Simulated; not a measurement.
# Si2Cl6Cd2, r2SCAN with spin-orbit coupling: a self-consistent calculation at fixed positions

Program: an electronic-structure code (development build), plane waves with its own PAW datasets. The cell is a known structure type with other elements put in, at an estimated volume. It was generated, and needn't be a real material.

## Input

Lengths are in Å, energies in eV and positions fractional. Keys for the starting density, mixing and convergence are left out.

```yaml
crystal:
  lattice:
    - [7.581868, 0.0, 0.0]
    - [0.0, 6.588101, 0.0]
    - [-1.548787, 0.0, 5.282753]
  atoms:
    - { symbol: Si, position: [0.1205, 0.25, 0.0738] }
    - { symbol: Si, position: [0.8795, 0.75, 0.9262] }
    - { symbol: Cl, position: [0.1256, 0.25, 0.6761] }
    - { symbol: Cl, position: [0.8744, 0.75, 0.3239] }
    - { symbol: Cl, position: [0.3233, 0.0062, 0.1878] }
    - { symbol: Cl, position: [0.6767, 0.5062, 0.8122] }
    - { symbol: Cl, position: [0.6767, 0.9938, 0.8122] }
    - { symbol: Cl, position: [0.3233, 0.4938, 0.1878] }
    - { symbol: Cd, position: [0.7057, 0.25, 0.3257] }
    - { symbol: Cd, position: [0.2943, 0.75, 0.6743] }
kpoints:
  mp_grid: { grid: [3, 3, 4], shift: [0.5, 0.0, 0.0] }
magnetization:
  noncollinear: true
  spin_orbit: true
scf:
  occupations: { method: fermi_dirac, width: 0.1377 }
hamiltonian:
  pseudopotentials: { kind: paw_fr }
  xc: r2scan
basis:
  ecutwfc: 500
```

## Result

- Free energy: -24303.2997 eV per cell, -2430.3300 eV per atom (its zero depends on the PAW datasets)
- Energy extrapolated to zero smearing: -24303.1560 eV per cell
- Valence electrons: 90
- k-points at the start of the run: 14
- Spin: spinor wavefunctions, with every site's spin moment under 0.01 μB

Electrons near each atom are the smooth valence density's integral over a sphere (radii in Å: Si 1.40, Cl 1.28, Cd 1.40). The spheres may overlap, only waves up to 11 Å⁻¹ are summed, and the values aren't ionic charges.

| Atom | Electrons |
|---|---|
| Si 1 | 3.39 |
| Si 2 | 3.39 |
| Cl 3 | 6.25 |
| Cl 4 | 6.25 |
| Cl 5 | 6.26 |
| Cl 6 | 6.26 |
| Cl 7 | 6.26 |
| Cl 8 | 6.26 |
| Cd 9 | 18.43 |
| Cd 10 | 18.43 |

Long-wave Fourier components of the smooth valence density, as its integral over the cell times exp(-iG·r), in electrons:

| h k l | d, Å | Re | Im |
|---|---|---|---|
| 1 0 0 | 7.276 | -7.79 | 0.00 |
| 0 0 1 | 5.283 | -7.75 | 0.00 |
| 1 0 -1 | 4.995 | -16.2 | 0.00 |
| 1 1 0 | 4.883 | 20.8 | 0.00 |
| 1 -1 0 | 4.883 | -20.8 | 0.00 |
| 0 1 1 | 4.121 | -21.9 | 0.00 |
| 0 1 -1 | 4.121 | 21.9 | 0.00 |
| 1 1 -1 | 3.980 | -25.8 | 0.00 |
| 1 -1 -1 | 3.980 | 25.8 | 0.00 |
| 1 0 1 | 3.797 | 16.0 | 0.00 |
| 2 0 0 | 3.638 | -35.7 | 0.00 |
| 2 0 -1 | 3.490 | 3.00 | 0.00 |
| 0 2 0 | 3.294 | -23.1 | 0.00 |
| 1 1 1 | 3.290 | -0.33 | 0.00 |

A later search on this cell and these settings reached a lower state, so the state above isn't the ground state.
